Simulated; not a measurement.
# Ca2H2Cl2, r2SCAN: a self-consistent calculation at fixed positions

Program: an electronic-structure code (development build), plane waves with its own PAW datasets. The cell is a known structure type with other elements put in, then strained and with its atoms displaced. It was generated, and needn't be a real material.

## Input

Lengths are in Å, energies in eV and positions fractional. Keys for the starting density, mixing and convergence are left out.

```yaml
crystal:
  lattice:
    - [3.76762, -0.018099, -0.005216]
    - [-0.018099, 3.750192, -0.016652]
    - [-0.010695, -0.034146, 7.716841]
  atoms:
    - { symbol: Ca, position: [0.977901, 0.472514, 0.130297] }
    - { symbol: Ca, position: [0.456825, 0.082112, 0.860969] }
    - { symbol: H, position: [0.034443, 0.049167, 0.004437] }
    - { symbol: H, position: [0.500273, 0.479807, 0.981305] }
    - { symbol: Cl, position: [0.02836, 0.487754, 0.66541] }
    - { symbol: Cl, position: [0.532879, 0.036187, 0.309326] }
kpoints:
  mp_grid: { grid: [5, 5, 3], shift: [0.5, 0.0, 0.0] }
magnetization:
  spin_polarized: false
scf:
  occupations: { method: fermi_dirac }
  lower_state_search: "off"
hamiltonian:
  pseudopotentials: { kind: paw }
  xc: r2scan
basis:
  ecutwfc: 500
```

## Result

- Free energy: -5850.9663 eV per cell, -975.1610 eV per atom (its zero depends on the PAW datasets)
- Energy extrapolated to zero smearing: -5850.9663 eV per cell
- Valence electrons: 36
- k-points at the start of the run: 38
- Spin: not polarised

Electrons near each atom are the smooth valence density's integral over a sphere (radii in Å: Ca 1.40, H 0.66, Cl 1.28). The spheres may overlap, only waves up to 11 Å⁻¹ are summed, and the values aren't ionic charges.

| Atom | Electrons |
|---|---|
| Ca 1 | 8.54 |
| Ca 2 | 8.63 |
| H 3 | 0.77 |
| H 4 | 0.77 |
| Cl 5 | 6.22 |
| Cl 6 | 6.23 |

Long-wave Fourier components of the smooth valence density, as its integral over the cell times exp(-iG·r), in electrons:

| h k l | d, Å | Re | Im |
|---|---|---|---|
| 0 0 1 | 7.717 | 8.10 | -0.02 |
| 0 0 2 | 3.858 | -5.43 | -0.86 |
| 1 0 0 | 3.768 | 0.17 | -0.93 |
| 0 1 0 | 3.750 | -0.90 | -6.21 |
| 1 0 -1 | 3.389 | -3.61 | 1.16 |
| 0 1 -1 | 3.385 | -1.07 | -3.61 |
| 1 0 1 | 3.382 | 3.10 | -2.39 |
| 0 1 1 | 3.361 | 0.85 | -1.52 |
| 0 1 -2 | 2.701 | -3.02 | -13.0 |
| 1 0 -2 | 2.699 | 0.06 | 14.5 |
| 1 0 2 | 2.692 | 2.42 | -14.8 |
| 0 1 2 | 2.677 | 0.73 | 14.4 |
| 1 -1 0 | 2.671 | -12.8 | -2.76 |
| 1 1 0 | 2.645 | -13.6 | 0.87 |

This state isn't known to be the ground state.
